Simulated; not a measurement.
# Sc2BaNiO5, r2SCAN +U: a self-consistent calculation at fixed positions

Program: an electronic-structure code (development build), plane waves with its own PAW datasets. The cell is a known structure type with other elements put in, then strained and with its atoms displaced. It was generated, and needn't be a real material.

## Input

Lengths are in Å, energies in eV and positions fractional. Keys for the starting density, mixing and convergence are left out.

```yaml
crystal:
  lattice:
    - [-0.024365, 5.778234, -0.156391]
    - [3.710626, -0.01596, 0.036699]
    - [1.788043, 3.034905, -5.561326]
  atoms:
    - { symbol: Sc, position: [0.221651, 0.734509, 0.617608] }
    - { symbol: Sc, position: [0.813407, 0.273086, 0.366435] }
    - { symbol: Ba, position: [0.501813, 0.528585, 0.994986] }
    - { symbol: Ni, position: [0.014246, 0.964514, 0.032529], spin: 2.0 }
    - { symbol: O, position: [0.346711, 0.100065, 0.725274] }
    - { symbol: O, position: [0.901068, 0.134299, 0.663478] }
    - { symbol: O, position: [0.623353, 0.892449, 0.270068] }
    - { symbol: O, position: [0.0831, 0.84458, 0.351456] }
    - { symbol: O, position: [0.014187, 0.433922, 0.972855] }
kpoints:
  mp_grid: { grid: [4, 5, 4], shift: [0.5, 0.0, 0.0] }
magnetization:
  spin_polarized: true
scf:
  occupations: { method: fermi_dirac }
hamiltonian:
  pseudopotentials: { kind: paw }
  xc: r2scan
  hubbard:
    projectors: all-electron-ortho-atomic
    sites:
      - { species: Ni, l: d, u_eff: 5.87 }
      - { species: O, l: p, u_eff: 0.0 }
    v: [{ species: [Ni, O], l: [d, p], v: 0.65, r_cut: 2.019 }]
basis:
  ecutwfc: 500
```

## Result

- Free energy: -18942.9746 eV per cell, -2104.7750 eV per atom (its zero depends on the PAW datasets)
- Energy extrapolated to zero smearing: -18942.9746 eV per cell
- Valence electrons: 80
- k-points at the start of the run: 40
- Spin: collinear
- Total spin moment of the cell: about 2.0 μB

Electrons near each atom are the smooth valence density's integral over a sphere (radii in Å: Sc 1.40, Ba 1.40, Ni 1.38, O 0.95). The spheres may overlap, only waves up to 11 Å⁻¹ are summed, and the values aren't ionic charges. The spin moments are the program's own, from other spheres that don't overlap.

| Atom | Electrons | Spin moment, μB |
|---|---|---|
| Sc 1 | 9.89 | 0.01 |
| Sc 2 | 9.65 | 0.01 |
| Ba 3 | 7.38 | 0.00 |
| Ni 4 | 18.52 | 1.55 |
| O 5 | 5.76 | 0.04 |
| O 6 | 5.62 | 0.03 |
| O 7 | 5.71 | 0.04 |
| O 8 | 5.64 | 0.05 |
| O 9 | 5.94 | 0.07 |

Long-wave Fourier components of the smooth valence density, as its integral over the cell times exp(-iG·r), in electrons:

| h k l | d, Å | Re | Im |
|---|---|---|---|
| 0 0 1 | 5.495 | 7.95 | -2.41 |
| 1 0 1 | 5.229 | 21.6 | -3.80 |
| 1 0 0 | 4.998 | 22.0 | -2.55 |
| 0 1 0 | 3.536 | 17.5 | 2.61 |
| 0 1 1 | 3.494 | 5.11 | -1.79 |
| 1 0 2 | 3.172 | 5.83 | -5.16 |
| 1 -1 0 | 3.132 | 0.08 | -0.23 |
| 1 1 1 | 3.110 | 2.09 | -2.48 |
| 1 0 -1 | 3.019 | -2.87 | 1.79 |
| 2 0 1 | 2.886 | 14.4 | -9.20 |
| 1 -1 1 | 2.777 | 20.6 | -3.63 |
| 0 0 2 | 2.747 | 7.07 | -3.54 |
| 1 1 2 | 2.722 | 18.0 | -5.70 |
| 1 1 0 | 2.691 | 21.4 | -1.62 |

This state isn't known to be the ground state.
